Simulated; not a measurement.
# Sr4C6Li2H2, PBE: a self-consistent calculation at fixed positions

Program: an electronic-structure code (development build), plane waves with its own PAW datasets. The cell is a known structure type with other elements put in, then strained and with its atoms displaced. It was generated, and needn't be a real material.

## Input

Lengths are in Å, energies in eV and positions fractional. Keys for the starting density, mixing and convergence are left out.

```yaml
crystal:
  lattice:
    - [7.093665, 0.047566, 0.083584]
    - [0.047566, 7.131702, -0.232896]
    - [0.045957, -0.128052, 3.9065]
  atoms:
    - { symbol: Sr, position: [0.179413, 0.659601, 0.50087] }
    - { symbol: Sr, position: [0.297097, 0.15372, 0.527352] }
    - { symbol: Sr, position: [0.806121, 0.327565, 0.506199] }
    - { symbol: Sr, position: [0.668603, 0.79872, 0.495966] }
    - { symbol: C, position: [0.626347, 0.127979, 0.991217] }
    - { symbol: C, position: [0.877738, 0.636649, 0.98969] }
    - { symbol: C, position: [0.354594, 0.870163, 0.949968] }
    - { symbol: C, position: [0.145481, 0.355889, 0.995198] }
    - { symbol: C, position: [0.998135, 0.506643, 0.006383] }
    - { symbol: C, position: [0.510896, 0.999787, 0.992551] }
    - { symbol: Li, position: [0.990313, 0.999059, 0.985472] }
    - { symbol: Li, position: [0.489915, 0.499699, 0.009909] }
    - { symbol: H, position: [0.012756, 0.999232, 0.519878] }
    - { symbol: H, position: [0.50911, 0.524789, 0.508641] }
kpoints:
  mp_grid: { grid: [3, 3, 5], shift: [0.5, 0.0, 0.0] }
magnetization:
  spin_polarized: false
scf:
  occupations: { method: fermi_dirac }
  lower_state_search: "off"
hamiltonian:
  pseudopotentials: { kind: paw }
  xc: pbe
basis:
  ecutwfc: 420
```

## Result

- Free energy: -16124.4749 eV per cell, -1151.7482 eV per atom (its zero depends on the PAW datasets)
- Energy extrapolated to zero smearing: -16124.4747 eV per cell
- Valence electrons: 72
- k-points at the start of the run: 23
- Spin: not polarised

Electrons near each atom are the smooth valence density's integral over a sphere (radii in Å: Sr 1.40, C 1.06, Li 1.40, H 0.66). The spheres may overlap, only waves up to 11 Å⁻¹ are summed, and the values aren't ionic charges.

| Atom | Electrons |
|---|---|
| Sr 1 | 8.18 |
| Sr 2 | 8.20 |
| Sr 3 | 8.12 |
| Sr 4 | 8.18 |
| C 5 | 4.32 |
| C 6 | 4.30 |
| C 7 | 3.89 |
| C 8 | 3.84 |
| C 9 | 4.61 |
| C 10 | 4.69 |
| Li 11 | 2.69 |
| Li 12 | 2.68 |
| H 13 | 0.66 |
| H 14 | 0.67 |

Long-wave Fourier components of the smooth valence density, as its integral over the cell times exp(-iG·r), in electrons:

| h k l | d, Å | Re | Im |
|---|---|---|---|
| 0 1 0 | 7.120 | -0.67 | 1.03 |
| 1 0 0 | 7.092 | 0.02 | -0.96 |
| 1 1 0 | 5.061 | -11.5 | -2.28 |
| 1 -1 0 | 4.988 | -10.6 | -0.53 |
| 0 0 1 | 3.899 | -3.79 | 2.85 |
| 0 2 0 | 3.560 | -2.58 | -2.99 |
| 2 0 0 | 3.546 | -5.90 | -2.39 |
| 0 1 -1 | 3.519 | 0.55 | -2.31 |
| 1 0 1 | 3.452 | 1.49 | -0.34 |
| 1 0 -1 | 3.382 | -1.16 | 0.52 |
| 0 1 1 | 3.329 | 1.37 | 0.75 |
| 1 2 0 | 3.200 | -6.92 | -2.74 |
| 2 1 0 | 3.193 | 4.90 | 2.20 |
| 1 -1 1 | 3.171 | -2.57 | -0.37 |

This state isn't known to be the ground state.
